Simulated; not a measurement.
# Nd2V2O8, a composed functional: a self-consistent calculation at fixed positions

Program: an electronic-structure code (development build), plane waves with its own PAW datasets. The cell is a known structure type with other elements put in, then strained and with its atoms displaced. It was generated, and needn't be a real material.

## Input

Lengths are in Å, energies in eV and positions fractional. Keys for the starting density, mixing and convergence are left out.

```yaml
crystal:
  lattice:
    - [-0.365624, 0.06857, 5.152974]
    - [5.429135, 0.109949, 0.039746]
    - [2.645138, 5.623281, 2.680712]
  atoms:
    - { symbol: Nd, position: [0.878742, 0.131391, 0.24782] }
    - { symbol: Nd, position: [0.127105, 0.866727, 0.773174] }
    - { symbol: V, position: [0.372861, 0.588739, 0.300471] }
    - { symbol: V, position: [0.653008, 0.388523, 0.717301] }
    - { symbol: O, position: [0.510692, 0.298939, 0.42986] }
    - { symbol: O, position: [0.076107, 0.751121, 0.435275] }
    - { symbol: O, position: [0.515013, 0.710755, 0.567078] }
    - { symbol: O, position: [0.908691, 0.235806, 0.571517] }
    - { symbol: O, position: [0.806154, 0.45563, 0.897125] }
    - { symbol: O, position: [0.307629, 0.147228, 0.907763] }
    - { symbol: O, position: [0.203847, 0.548983, 0.101651] }
    - { symbol: O, position: [0.700758, 0.869824, 0.071578] }
kpoints:
  mp_grid: { grid: [4, 4, 3], shift: [0.0, 0.0, 0.0] }
magnetization:
  spin_polarized: false
scf:
  occupations: { method: methfessel_paxton, width: 0.13 }
  lower_state_search: "off"
hamiltonian:
  pseudopotentials: { kind: paw }
  xc: { exchange: { b88: 0.74, pbe: 0.26 }, correlation: lyp }
basis:
  ecutwfc: 420
```

## Result

- Free energy: -25086.5225 eV per cell, -2090.5435 eV per atom (its zero depends on the PAW datasets)
- Energy extrapolated to zero smearing: -25086.4962 eV per cell
- Valence electrons: 102
- k-points at the start of the run: 26
- Spin: not polarised

Electrons near each atom are the smooth valence density's integral over a sphere (radii in Å: Nd 1.40, V 1.40, O 0.95). The spheres may overlap, only waves up to 11 Å⁻¹ are summed, and the values aren't ionic charges.

| Atom | Electrons |
|---|---|
| Nd 1 | 11.49 |
| Nd 2 | 11.49 |
| V 3 | 13.10 |
| V 4 | 13.43 |
| O 5 | 5.72 |
| O 6 | 5.63 |
| O 7 | 5.66 |
| O 8 | 5.69 |
| O 9 | 5.68 |
| O 10 | 5.69 |
| O 11 | 5.65 |
| O 12 | 5.66 |

Long-wave Fourier components of the smooth valence density, as the integral over the cell of the density times exp(-iG·r), in electrons:

| h k l | d, Å | Re | Im |
|---|---|---|---|
| 0 0 1 | 5.529 | -5.55 | 0.97 |
| 0 1 1 | 4.947 | 8.79 | 1.35 |
| 0 1 0 | 4.783 | -9.38 | -1.15 |
| 1 0 1 | 4.725 | 0.34 | -0.46 |
| 1 0 0 | 4.619 | -0.88 | 2.08 |
| 1 -1 0 | 3.859 | -2.03 | -0.07 |
| 1 1 1 | 3.619 | -0.15 | -0.44 |
| 1 -1 -1 | 3.177 | -30.4 | 1.33 |
| 1 -1 1 | 3.152 | 31.9 | -3.55 |
| 0 1 2 | 3.109 | 3.82 | 1.73 |
| 1 1 2 | 3.099 | -29.9 | 3.83 |
| 1 0 2 | 3.041 | 8.36 | -0.62 |
| 0 1 -1 | 2.988 | -0.71 | -0.58 |
| 1 1 0 | 2.962 | 27.0 | 0.55 |

This state isn't known to be the ground state. Spin polarisation was switched off, and a magnetic state may lie much lower.
